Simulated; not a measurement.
# Ce4As4Te4, r2SCAN: a self-consistent calculation at fixed positions

Program: an electronic-structure code (development build), plane waves with its own PAW datasets. The cell is a known structure type with other elements put in, then strained and with its atoms displaced. It was generated, and needn't be a real material.

## Input

Lengths are in Å, energies in eV and positions fractional. Keys for the starting density, mixing and convergence are left out.

```yaml
crystal:
  lattice:
    - [7.752025, 0.017848, -0.052602]
    - [0.009515, 4.170482, 0.021438]
    - [-0.068999, 0.052746, 10.285012]
  atoms:
    - { symbol: Ce, position: [0.224242, 0.232786, 0.347139] }
    - { symbol: Ce, position: [0.269616, 0.740805, 0.832029] }
    - { symbol: Ce, position: [0.720758, 0.244113, 0.162236] }
    - { symbol: Ce, position: [0.769285, 0.746765, 0.652465] }
    - { symbol: As, position: [0.091649, 0.263678, 0.040057] }
    - { symbol: As, position: [0.408715, 0.775931, 0.528403] }
    - { symbol: As, position: [0.599449, 0.241535, 0.465106] }
    - { symbol: As, position: [0.925965, 0.756665, 0.970475] }
    - { symbol: Te, position: [0.084571, 0.247416, 0.650566] }
    - { symbol: Te, position: [0.40865, 0.754909, 0.142654] }
    - { symbol: Te, position: [0.597815, 0.255556, 0.853401] }
    - { symbol: Te, position: [0.904337, 0.750011, 0.347056] }
kpoints:
  mp_grid: { grid: [3, 4, 2], shift: [0.5, 0.5, 0.0] }
magnetization:
  spin_polarized: false
scf:
  occupations: { method: fermi_dirac }
  lower_state_search: standard
hamiltonian:
  pseudopotentials: { kind: paw }
  xc: r2scan
basis:
  ecutwfc: 500
```

## Result

- Free energy: -73811.9105 eV per cell, -6150.9925 eV per atom (its zero depends on the PAW datasets)
- Energy extrapolated to zero smearing: -73811.4499 eV per cell
- Valence electrons: 172
- k-points at the start of the run: 12
- Spin: not polarised

Electrons near each atom are the smooth valence density's integral over a sphere (radii in Å: Ce 1.40, As 1.40, Te 1.40). The spheres may overlap, only waves up to 11 Å⁻¹ are summed, and the values aren't ionic charges.

| Atom | Electrons |
|---|---|
| Ce 1 | 9.25 |
| Ce 2 | 9.24 |
| Ce 3 | 9.25 |
| Ce 4 | 9.26 |
| As 5 | 14.05 |
| As 6 | 14.06 |
| As 7 | 14.04 |
| As 8 | 14.06 |
| Te 9 | 14.25 |
| Te 10 | 14.21 |
| Te 11 | 14.21 |
| Te 12 | 14.24 |

Long-wave Fourier components of the smooth valence density, as the integral over the cell of the density times exp(-iG·r), in electrons:

| h k l | d, Å | Re | Im |
|---|---|---|---|
| 0 0 1 | 10.284 | -0.45 | -1.22 |
| 1 0 0 | 7.751 | 1.31 | 0.57 |
| 1 0 -1 | 6.231 | 13.3 | -2.04 |
| 1 0 1 | 6.150 | 14.6 | -1.40 |
| 0 0 2 | 5.142 | 18.3 | -1.17 |
| 1 0 -2 | 4.312 | 9.16 | 0.22 |
| 1 0 2 | 4.258 | -11.1 | -1.85 |
| 0 1 0 | 4.170 | 2.69 | -0.07 |
| 0 1 1 | 3.879 | 1.94 | -0.76 |
| 2 0 0 | 3.876 | 13.7 | -2.66 |
| 0 1 -1 | 3.851 | -8.94 | 1.48 |
| 1 1 0 | 3.680 | -0.19 | -0.71 |
| 1 -1 0 | 3.665 | -4.10 | -0.50 |
| 2 0 -1 | 3.643 | -14.6 | -1.43 |

This state isn't known to be the ground state. Spin polarisation was switched off, and a magnetic state may lie much lower.
